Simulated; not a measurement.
# Sn6RhLu2, PBE: a self-consistent calculation at fixed positions

Program: an electronic-structure code (development build), plane waves with its own PAW datasets. The cell is a known structure type with other elements put in, then strained and with its atoms displaced. It was generated, and needn't be a real material.

## Input

Lengths are in Å, energies in eV and positions fractional. Keys for the starting density, mixing and convergence are left out.

```yaml
crystal:
  lattice:
    - [4.492761, -0.025898, 0.01375]
    - [2.313453, -11.416984, 0.069814]
    - [-0.013958, 0.024669, -4.430501]
  atoms:
    - { symbol: Sn, position: [0.711872, 0.59472, 0.475333] }
    - { symbol: Sn, position: [0.323188, 0.399915, 0.499792] }
    - { symbol: Sn, position: [0.104757, 0.855091, 0.50975] }
    - { symbol: Sn, position: [0.929603, 0.133005, 0.5282] }
    - { symbol: Sn, position: [0.453048, 0.141047, 0.999891] }
    - { symbol: Sn, position: [0.560048, 0.856902, 0.994368] }
    - { symbol: Rh, position: [0.514998, 0.999997, 0.49164] }
    - { symbol: Lu, position: [0.159339, 0.651, 0.973923] }
    - { symbol: Lu, position: [0.794682, 0.354365, 0.000759] }
kpoints:
  mp_grid: { grid: [4, 2, 4], shift: [0.5, 0.0, 0.0] }
magnetization:
  spin_polarized: false
scf:
  occupations: { method: fermi_dirac }
  lower_state_search: "off"
hamiltonian:
  pseudopotentials: { kind: paw }
  xc: pbe
basis:
  ecutwfc: 420
```

## Result

- Free energy: -72016.6536 eV per cell, -8001.8504 eV per atom (its zero depends on the PAW datasets)
- Energy extrapolated to zero smearing: -72016.5877 eV per cell
- Valence electrons: 151
- k-points at the start of the run: 16
- Spin: not polarised

Electrons near each atom are the smooth valence density's integral over a sphere (radii in Å: Sn 1.40, Rh 1.40, Lu 1.40). The spheres may overlap, only waves up to 11 Å⁻¹ are summed, and the values aren't ionic charges.

| Atom | Electrons |
|---|---|
| Sn 1 | 12.25 |
| Sn 2 | 12.25 |
| Sn 3 | 12.27 |
| Sn 4 | 12.28 |
| Sn 5 | 12.28 |
| Sn 6 | 12.28 |
| Rh 7 | 16.43 |
| Lu 8 | 22.78 |
| Lu 9 | 22.78 |

Long-wave Fourier components of the smooth valence density, as its integral over the cell times exp(-iG·r), in electrons:

| h k l | d, Å | Re | Im |
|---|---|---|---|
| 0 1 0 | 11.403 | -0.34 | 0.87 |
| 0 2 0 | 5.702 | 1.03 | 0.33 |
| 0 0 1 | 4.430 | 6.14 | 3.77 |
| 1 1 0 | 4.418 | 2.66 | 3.57 |
| 1 0 0 | 4.398 | -6.16 | 3.41 |
| 0 1 -1 | 4.145 | -19.2 | -0.57 |
| 0 1 1 | 4.114 | -21.7 | 0.61 |
| 1 2 0 | 3.887 | -31.2 | -4.42 |
| 1 -1 0 | 3.848 | -37.8 | -7.08 |
| 0 3 0 | 3.801 | 19.9 | -3.81 |
| 0 2 -1 | 3.517 | -32.2 | 2.90 |
| 0 2 1 | 3.480 | -27.1 | -2.17 |
| 1 3 0 | 3.219 | -0.17 | 4.15 |
| 1 -2 0 | 3.182 | -4.27 | 9.85 |

This state isn't known to be the ground state.
